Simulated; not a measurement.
# Sn2Y2Au2, r2SCAN: a self-consistent calculation at fixed positions

Program: an electronic-structure code (development build), plane waves with its own PAW datasets. The cell matches entry 1510305 of the Crystallography Open Database, at 1.020 times its volume per atom.

## Input

Lengths are in Å, energies in eV and positions fractional. Keys for the starting density, mixing and convergence are left out.

```yaml
crystal:
  lattice:
    - [2.332774, 4.040483, 0.0]
    - [-2.332774, 4.040483, 0.0]
    - [0.0, 0.0, 7.420391]
  atoms:
    - { symbol: Sn, position: [0.6667, 0.6666, 0.47249] }
    - { symbol: Sn, position: [0.3334, 0.3333, 0.97249] }
    - { symbol: "Y", position: [0.0, 0.0, 0.2498] }
    - { symbol: "Y", position: [0.0, 0.0, 0.7498] }
    - { symbol: Au, position: [0.6667, 0.6666, 0.07] }
    - { symbol: Au, position: [0.3334, 0.3333, 0.57] }
kpoints:
  mp_grid: { grid: [5, 5, 3], shift: [0.0, 0.0, 0.0] }
magnetization:
  spin_polarized: false
scf:
  occupations: { method: fermi_dirac }
  lower_state_search: "off"
hamiltonian:
  pseudopotentials: { kind: paw }
  xc: r2scan
basis:
  ecutwfc: 500
```

## Result

- Free energy: -46129.2509 eV per cell, -7688.2085 eV per atom (its zero depends on the PAW datasets)
- Energy extrapolated to zero smearing: -46129.2352 eV per cell
- Valence electrons: 88
- k-points at the start of the run: 24
- Spin: not polarised

Electrons near each atom are the smooth valence density's integral over a sphere (radii in Å: Sn 1.40, Y 1.40, Au 1.40). The spheres may overlap, only waves up to 11 Å⁻¹ are summed, and the values aren't ionic charges.

| Atom | Electrons |
|---|---|
| Sn 1 | 12.40 |
| Sn 2 | 12.40 |
| Y 3 | 8.82 |
| Y 4 | 8.82 |
| Au 5 | 17.99 |
| Au 6 | 17.99 |

Long-wave Fourier components of the smooth valence density, as its integral over the cell times exp(-iG·r), in electrons:

| h k l | d, Å | Re | Im |
|---|---|---|---|
| 0 1 0 | 4.040 | -10.7 | -0.01 |
| 1 0 0 | 4.040 | -10.7 | 0.01 |
| 1 1 0 | 4.040 | -10.7 | 0.00 |
| 0 0 2 | 3.710 | 22.7 | -14.8 |
| 0 1 1 | 3.549 | 12.7 | 5.05 |
| 0 1 -1 | 3.549 | -12.7 | 5.04 |
| 1 0 1 | 3.549 | 12.7 | 5.04 |
| 1 0 -1 | 3.549 | -12.7 | 5.05 |
| 1 1 1 | 3.549 | -12.7 | -5.05 |
| 1 1 -1 | 3.549 | 12.7 | -5.05 |
| 0 1 2 | 2.733 | -23.1 | 5.62 |
| 0 1 -2 | 2.733 | -23.1 | -5.63 |
| 1 0 2 | 2.733 | -23.1 | 5.63 |
| 1 0 -2 | 2.733 | -23.1 | -5.62 |

This state isn't known to be the ground state.
